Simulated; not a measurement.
# P4Ga4, r2SCAN: a self-consistent calculation at fixed positions

Program: an electronic-structure code (development build), plane waves with its own PAW datasets. The cell is a crystal's, with a point defect. It was generated, and needn't be a real material.

## Input

Lengths are in Å, energies in eV and positions fractional. Keys for the starting density, mixing and convergence are left out.

```yaml
crystal:
  lattice:
    - [-5.390639, -0.009453, -0.028023]
    - [0.028023, 0.004107, 5.459451]
    - [2.718783, 5.437214, 2.747843]
  atoms:
    - { symbol: P, position: [0.024328, 0.985075, 0.997633] }
    - { symbol: Ga, position: [0.45339, 0.549773, 0.986134] }
    - { symbol: Ga, position: [0.717945, 0.747369, 0.482823] }
    - { symbol: Ga, position: [0.274064, 0.247178, 0.504059] }
    - { symbol: P, position: [0.878572, 0.215735, 0.225071] }
    - { symbol: Ga, position: [0.397175, 0.611414, 0.265919] }
    - { symbol: P, position: [0.706439, 0.922922, 0.782303] }
    - { symbol: P, position: [0.090001, 0.402145, 0.72447] }
kpoints:
  mp_grid: { grid: [4, 4, 4], shift: [0.0, 0.5, 0.0] }
magnetization:
  spin_polarized: false
scf:
  occupations: { method: methfessel_paxton, width: 0.0598 }
  lower_state_search: "off"
hamiltonian:
  pseudopotentials: { kind: paw }
  xc: r2scan
basis:
  ecutwfc: 500
```

## Result

- Free energy: -18195.6516 eV per cell, -2274.4564 eV per atom (its zero depends on the PAW datasets)
- Energy extrapolated to zero smearing: -18195.6516 eV per cell
- Valence electrons: 72
- k-points at the start of the run: 32
- Spin: not polarised

Electrons near each atom are the smooth valence density's integral over a sphere (radii in Å: P 1.39, Ga 1.40). The spheres may overlap, only waves up to 11 Å⁻¹ are summed, and the values aren't ionic charges.

| Atom | Electrons |
|---|---|
| P 1 | 4.95 |
| Ga 2 | 12.26 |
| Ga 3 | 12.36 |
| Ga 4 | 12.37 |
| P 5 | 4.44 |
| Ga 6 | 12.83 |
| P 7 | 5.05 |
| P 8 | 4.62 |

Long-wave Fourier components of the smooth valence density, as its integral over the cell times exp(-iG·r), in electrons:

| h k l | d, Å | Re | Im |
|---|---|---|---|
| 0 0 1 | 5.430 | -8.17 | -7.79 |
| 0 1 1 | 4.881 | 0.28 | 10.3 |
| 0 1 0 | 4.875 | -14.8 | 7.20 |
| 1 0 -1 | 4.835 | 1.27 | -9.20 |
| 1 0 0 | 4.822 | -15.7 | -6.64 |
| 1 -1 -1 | 3.856 | -16.4 | 5.86 |
| 1 1 0 | 3.816 | 0.68 | -1.33 |
| 1 -1 -2 | 3.149 | 29.6 | -13.2 |
| 1 -1 0 | 3.139 | 28.6 | 19.7 |
| 1 1 -1 | 3.124 | 31.7 | 13.1 |
| 1 1 1 | 3.120 | 25.4 | -11.9 |
| 0 1 2 | 3.019 | -5.70 | -3.01 |
| 0 1 -1 | 3.015 | -10.9 | -3.47 |
| 1 0 -2 | 3.010 | -3.65 | 4.66 |

This state isn't known to be the ground state.
